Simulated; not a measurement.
# SrTiO3, r2SCAN: a self-consistent calculation at fixed positions

Program: an electronic-structure code (development build), plane waves with its own PAW datasets. The cell is disordered. It was generated, and needn't be a real material.

## Input

Lengths are in Å, energies in eV and positions fractional. Keys for the starting density, mixing and convergence are left out.

```yaml
crystal:
  lattice:
    - [4.502448, -0.806052, 0.432037]
    - [0.267366, 3.865124, 0.532217]
    - [-0.264303, -0.111081, 3.642388]
  atoms:
    - { symbol: Sr, position: [0.598162, 0.182273, 0.58601] }
    - { symbol: Ti, position: [0.080215, 0.766777, 0.323583] }
    - { symbol: O, position: [0.931724, 0.246132, 0.075615] }
    - { symbol: O, position: [0.428543, 0.533872, 0.038897] }
    - { symbol: O, position: [0.110827, 0.305667, 0.697905] }
kpoints:
  mp_grid: { grid: [4, 5, 5], shift: [0.5, 0.5, 0.5] }
magnetization:
  spin_polarized: false
scf:
  occupations: { method: fermi_dirac }
  lower_state_search: "off"
hamiltonian:
  pseudopotentials: { kind: paw }
  xc: r2scan
basis:
  ecutwfc: 500
```

## Result

- Free energy: -7762.6711 eV per cell, -1552.5342 eV per atom (its zero depends on the PAW datasets)
- Energy extrapolated to zero smearing: -7762.5746 eV per cell
- Valence electrons: 40
- k-points at the start of the run: 50
- Spin: not polarised

Electrons near each atom are the smooth valence density's integral over a sphere (radii in Å: Sr 1.40, Ti 1.40, O 0.95). The spheres may overlap, only waves up to 11 Å⁻¹ are summed, and the values aren't ionic charges.

| Atom | Electrons |
|---|---|
| Sr 1 | 8.31 |
| Ti 2 | 10.75 |
| O 3 | 5.68 |
| O 4 | 5.58 |
| O 5 | 5.65 |

Long-wave Fourier components of the smooth valence density, as its integral over the cell times exp(-iG·r), in electrons:

| h k l | d, Å | Re | Im |
|---|---|---|---|
| 1 0 0 | 4.571 | 6.45 | -4.04 |
| 0 1 0 | 3.873 | -3.33 | -5.62 |
| 0 0 1 | 3.632 | -0.92 | -3.36 |
| 1 -1 0 | 3.107 | -3.73 | 1.89 |
| 1 0 1 | 2.898 | -2.60 | -5.18 |
| 1 1 0 | 2.823 | 7.27 | 5.02 |
| 0 1 1 | 2.798 | 4.80 | -1.23 |
| 1 0 -1 | 2.793 | 0.06 | 5.04 |
| 0 1 -1 | 2.522 | -13.9 | -1.12 |
| 1 -1 -1 | 2.431 | 10.0 | 6.39 |
| 1 1 1 | 2.344 | 6.94 | -13.5 |
| 1 -1 1 | 2.297 | -0.55 | 9.29 |
| 2 0 0 | 2.285 | 9.17 | -5.73 |
| 1 1 -1 | 2.129 | 0.82 | 1.11 |

This state isn't known to be the ground state.
